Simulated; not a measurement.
# Fe2N2, LDA with spin-orbit coupling: a self-consistent calculation at fixed positions

Program: an electronic-structure code (development build), plane waves with its own PAW datasets. The cell is a known structure type with other elements put in, at an estimated volume. It was generated, and needn't be a real material.

## Input

Lengths are in Å, energies in eV and positions fractional. Keys for the starting density, mixing and convergence are left out.

```yaml
crystal:
  lattice:
    - [0.0, 2.06041, 2.06041]
    - [2.06041, 0.0, 2.06041]
    - [4.12082, 4.12082, 0.0]
  atoms:
    - { symbol: Fe, position: [0.0, 0.0, 0.0], spin: 3.24, spin_axis: [-0.67971, 0.69021, -0.24819] }
    - { symbol: "N", position: [0.5, 0.5, 0.25] }
    - { symbol: Fe, position: [0.0, 0.0, 0.5], spin: 3.24, spin_axis: [0.12868, 0.21813, 0.9674] }
    - { symbol: "N", position: [0.5, 0.5, 0.75] }
kpoints:
  mp_grid: { grid: [7, 7, 4], shift: [0.0, 0.0, 0.5] }
magnetization:
  noncollinear: true
  spin_orbit: true
scf:
  occupations: { method: fermi_dirac }
hamiltonian:
  pseudopotentials: { kind: paw_fr }
  xc: lda
basis:
  ecutwfc: 420
```

## Result

The moments were held by a constraint that the input above leaves out: spin_locking {"lock_directions": true}.

- Free energy: -9587.3622 eV per cell, -2396.8405 eV per atom (its zero depends on the PAW datasets)
- Energy extrapolated to zero smearing: -9587.2768 eV per cell
- Valence electrons: 42
- k-points at the start of the run: 98
- Spin: spinor wavefunctions
- Total spin moment of the cell: about (-1.1, 1.9, 1.5) μB

Electrons near each atom are the smooth valence density's integral over a sphere (radii in Å: Fe 1.40, N 1.02). The spheres may overlap, only waves up to 11 Å⁻¹ are summed, and the values aren't ionic charges. The spin moments are the program's own, under a smooth weight round each atom that overlaps its neighbours', so an atom can show some of a neighbour's spin and they needn't add up to the total.

| Atom | Electrons | Spin moment (x, y, z), μB |
|---|---|---|
| Fe 1 | 16.29 | -1.23, 1.26, -0.43 |
| N 2 | 4.88 | -0.12, 0.20, 0.16 |
| Fe 3 | 16.29 | 0.22, 0.41, 1.75 |
| N 4 | 4.88 | -0.12, 0.20, 0.16 |

Long-wave Fourier components of the smooth valence density, as its integral over the cell times exp(-iG·r), in electrons:

| h k l | d, Å | Re | Im |
|---|---|---|---|
| 0 0 2 | 2.379 | 14.2 | 0.00 |
| 0 1 0 | 2.379 | 14.2 | 0.00 |
| 1 0 0 | 2.379 | 14.2 | 0.00 |
| 1 1 2 | 2.379 | 14.2 | 0.00 |
| 0 1 2 | 2.060 | 21.5 | 0.00 |
| 1 0 2 | 2.060 | 21.5 | 0.00 |
| 1 1 0 | 2.060 | 21.5 | 0.00 |
| 0 1 -2 | 1.457 | 13.2 | 0.00 |
| 1 0 -2 | 1.457 | 13.2 | 0.00 |
| 1 1 4 | 1.457 | 13.2 | 0.00 |
| 1 2 2 | 1.457 | 13.2 | 0.00 |
| 1 -1 0 | 1.457 | 13.2 | 0.00 |
| 2 1 2 | 1.457 | 13.2 | 0.00 |
| 0 1 4 | 1.242 | 7.46 | 0.00 |
